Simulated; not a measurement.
# Se2CuSc, a composed functional: a self-consistent calculation at fixed positions

Program: an electronic-structure code (development build), plane waves with its own PAW datasets. The cell is a known structure type with other elements put in, then strained and with its atoms displaced. It was generated, and needn't be a real material.

## Input

Lengths are in Å, energies in eV and positions fractional. Keys for the starting density, mixing and convergence are left out.

```yaml
crystal:
  lattice:
    - [1.970235, 3.428576, 0.014375]
    - [-1.995827, 3.443351, 0.012205]
    - [0.003546, 0.025066, 6.483751]
  atoms:
    - { symbol: Se, position: [0.322801, 0.325892, 0.778908] }
    - { symbol: Se, position: [0.681049, 0.658279, 0.246101] }
    - { symbol: Cu, position: [0.340673, 0.366773, 0.406709], spin: 1.0 }
    - { symbol: Sc, position: [0.973437, 0.020004, 0.996303] }
kpoints:
  mp_grid: { grid: [3, 3, 2], shift: [0, 0, 0] }
magnetization:
  spin_polarized: true
scf:
  occupations: { method: fermi_dirac }
hamiltonian:
  pseudopotentials: { kind: paw }
  xc: { preset: r2scan0, exx: 0.272 }
basis:
  ecutwfc: 500
```

## Result

The hybrid ran on the mesh above. Its free energy and density were then corrected to a 5×5×3 mesh, by adding the change that an r2SCAN run showed between the two meshes.

- Free energy: -19728.9701 eV per cell, -4932.2425 eV per atom (its zero depends on the PAW datasets)
- Valence electrons: 62
- k-points at the start of the run: 10
- Spin: collinear, with every site's spin moment under 0.01 μB

Electrons near each atom are the smooth valence density's integral over a sphere (radii in Å: Se 1.40, Cu 1.40, Sc 1.40). The spheres may overlap, only waves up to 11 Å⁻¹ are summed, and the values aren't ionic charges.

| Atom | Electrons |
|---|---|
| Se 1 | 15.19 |
| Se 2 | 15.25 |
| Cu 3 | 18.47 |
| Sc 4 | 9.36 |

Long-wave Fourier components of the smooth valence density, as its integral over the cell times exp(-iG·r), in electrons:

| h k l | d, Å | Re | Im |
|---|---|---|---|
| 0 0 1 | 6.484 | -2.50 | -9.79 |
| 0 1 0 | 3.446 | -15.5 | -12.9 |
| 1 1 0 | 3.436 | -10.6 | 14.7 |
| 1 0 0 | 3.424 | -11.8 | -11.7 |
| 0 0 2 | 3.242 | -9.70 | 17.8 |
| 0 1 1 | 3.047 | 26.2 | 13.4 |
| 1 1 1 | 3.046 | -2.09 | -8.48 |
| 0 1 -1 | 3.039 | 0.49 | 0.10 |
| 1 0 1 | 3.034 | 24.6 | 14.2 |
| 1 1 -1 | 3.026 | 18.2 | -11.9 |
| 1 0 -1 | 3.022 | -1.07 | 5.44 |
| 1 1 2 | 2.367 | -1.08 | 1.31 |
| 0 1 2 | 2.365 | 22.6 | -13.4 |
| 1 0 2 | 2.360 | 23.1 | -11.5 |

This state isn't known to be the ground state.
